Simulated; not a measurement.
# Cd3Y, r2SCAN: a self-consistent calculation at fixed positions

Program: an electronic-structure code (development build), plane waves with its own PAW datasets. The cell is strained, with displaced atoms. It was generated, and needn't be a real material.

## Input

Lengths are in Å, energies in eV and positions fractional. Keys for the starting density, mixing and convergence are left out.

```yaml
crystal:
  lattice:
    - [-0.047188, 3.607657, 3.557064]
    - [3.762782, -0.130962, 3.640839]
    - [3.721011, 3.649661, -0.089192]
  atoms:
    - { symbol: Cd, position: [0.28318, 0.203547, 0.261764] }
    - { symbol: Cd, position: [0.701173, 0.780863, 0.766363] }
    - { symbol: "Y", position: [0.999185, 0.022895, 0.968387] }
    - { symbol: Cd, position: [0.522585, 0.465335, 0.49829] }
kpoints:
  mp_grid: { grid: [4, 4, 4], shift: [0.5, 0.0, 0.0] }
magnetization:
  spin_polarized: false
scf:
  occupations: { method: fermi_dirac }
  lower_state_search: "off"
hamiltonian:
  pseudopotentials: { kind: paw }
  xc: r2scan
basis:
  ecutwfc: 500
```

## Result

- Free energy: -28665.0829 eV per cell, -7166.2707 eV per atom (its zero depends on the PAW datasets)
- Energy extrapolated to zero smearing: -28665.0552 eV per cell
- Valence electrons: 71
- k-points at the start of the run: 32
- Spin: not polarised

Electrons near each atom are the smooth valence density's integral over a sphere (radii in Å: Cd 1.40, Y 1.40). The spheres may overlap, only waves up to 11 Å⁻¹ are summed, and the values aren't ionic charges.

| Atom | Electrons |
|---|---|
| Cd 1 | 18.76 |
| Cd 2 | 18.76 |
| Y 3 | 8.78 |
| Cd 4 | 18.65 |

Long-wave Fourier components of the smooth valence density, as the integral over the cell of the density times exp(-iG·r), in electrons:

| h k l | d, Å | Re | Im |
|---|---|---|---|
| 0 1 0 | 4.372 | -0.88 | -4.22 |
| 0 0 1 | 4.308 | -8.71 | 1.24 |
| 1 0 0 | 4.238 | -17.1 | 1.91 |
| 1 1 1 | 4.168 | -8.97 | -0.96 |
| 0 1 1 | 3.765 | -8.25 | 5.00 |
| 1 0 1 | 3.690 | -8.21 | 0.49 |
| 1 1 0 | 3.640 | -8.79 | -2.71 |
| 1 -1 0 | 2.667 | 37.5 | -3.68 |
| 0 1 -1 | 2.655 | 39.9 | 4.31 |
| 1 0 -1 | 2.620 | 39.4 | 0.54 |
| 1 2 1 | 2.614 | 39.4 | 4.65 |
| 1 1 2 | 2.604 | 40.2 | 0.37 |
| 2 1 1 | 2.533 | 38.6 | 0.96 |
| 0 2 1 | 2.283 | -16.2 | -5.03 |

This state isn't known to be the ground state.
